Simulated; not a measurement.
# Yb2C2N6H6, PBE: a self-consistent calculation at fixed positions

Program: an electronic-structure code (development build), plane waves with its own PAW datasets. The cell is strained, with displaced atoms. It was generated, and needn't be a real material.

## Input

Lengths are in Å, energies in eV and positions fractional. Keys for the starting density, mixing and convergence are left out.

```yaml
crystal:
  lattice:
    - [2.707428, 5.058092, -0.001633]
    - [-2.659387, 5.030349, -0.067406]
    - [0.083416, -0.050551, 6.416098]
  atoms:
    - { symbol: Yb, position: [0.998054, 0.005355, 0.005931] }
    - { symbol: Yb, position: [0.99242, 0.012904, 0.485292] }
    - { symbol: C, position: [0.321593, 0.331783, 0.241625] }
    - { symbol: C, position: [0.65154, 0.671943, 0.753282] }
    - { symbol: "N", position: [0.317195, 0.06402, 0.251978] }
    - { symbol: "N", position: [0.928833, 0.403295, 0.765017] }
    - { symbol: "N", position: [0.594898, 0.341546, 0.24069] }
    - { symbol: "N", position: [0.662989, 0.935011, 0.765203] }
    - { symbol: "N", position: [0.069223, 0.590127, 0.255172] }
    - { symbol: "N", position: [0.395226, 0.695317, 0.765046] }
    - { symbol: H, position: [0.544754, 0.929403, 0.250928] }
    - { symbol: H, position: [0.088712, 0.445086, 0.763915] }
    - { symbol: H, position: [0.573607, 0.523584, 0.230153] }
    - { symbol: H, position: [0.446421, 0.117987, 0.766374] }
    - { symbol: H, position: [0.922872, 0.548911, 0.232075] }
    - { symbol: H, position: [0.425554, 0.474182, 0.761055] }
kpoints:
  mp_grid: { grid: [4, 4, 3], shift: [0.0, 0.5, 0.0] }
magnetization:
  spin_polarized: false
scf:
  occupations: { method: fermi_dirac }
  lower_state_search: "off"
hamiltonian:
  pseudopotentials: { kind: paw }
  xc: pbe
basis:
  ecutwfc: 420
```

## Result

- Free energy: -30495.2421 eV per cell, -1905.9526 eV per atom (its zero depends on the PAW datasets)
- Energy extrapolated to zero smearing: -30495.2085 eV per cell
- Valence electrons: 92
- k-points at the start of the run: 24
- Spin: not polarised

Electrons near each atom are the smooth valence density's integral over a sphere (radii in Å: Yb 1.40, C 1.06, N 1.02, H 0.66). The spheres may overlap, only waves up to 11 Å⁻¹ are summed, and the values aren't ionic charges.

| Atom | Electrons |
|---|---|
| Yb 1 | 22.07 |
| Yb 2 | 22.03 |
| C 3 | 4.32 |
| C 4 | 4.45 |
| N 5 | 5.06 |
| N 6 | 5.15 |
| N 7 | 5.13 |
| N 8 | 5.04 |
| N 9 | 5.35 |
| N 10 | 5.16 |
| H 11 | 0.86 |
| H 12 | 0.88 |
| H 13 | 1.04 |
| H 14 | 0.86 |
| H 15 | 1.00 |
| H 16 | 0.74 |

Long-wave Fourier components of the smooth valence density, as its integral over the cell times exp(-iG·r), in electrons:

| h k l | d, Å | Re | Im |
|---|---|---|---|
| 0 0 1 | 6.414 | 2.14 | -2.83 |
| 1 1 0 | 5.044 | 32.3 | -2.37 |
| 1 0 0 | 4.757 | 32.5 | 0.48 |
| 0 1 0 | 4.717 | 32.5 | -2.22 |
| 1 1 -1 | 3.994 | -8.83 | 2.60 |
| 1 1 1 | 3.936 | 8.87 | -2.60 |
| 0 1 -1 | 3.854 | 9.04 | 2.33 |
| 1 0 1 | 3.849 | -9.14 | -3.33 |
| 1 0 -1 | 3.793 | 8.01 | 2.85 |
| 0 1 1 | 3.748 | -9.48 | -0.70 |
| 0 0 2 | 3.207 | 4.74 | 3.70 |
| 2 1 0 | 2.862 | 27.1 | 0.87 |
| 1 2 0 | 2.836 | 28.8 | -2.84 |
| 1 1 -2 | 2.725 | 35.6 | -0.91 |

This state isn't known to be the ground state.
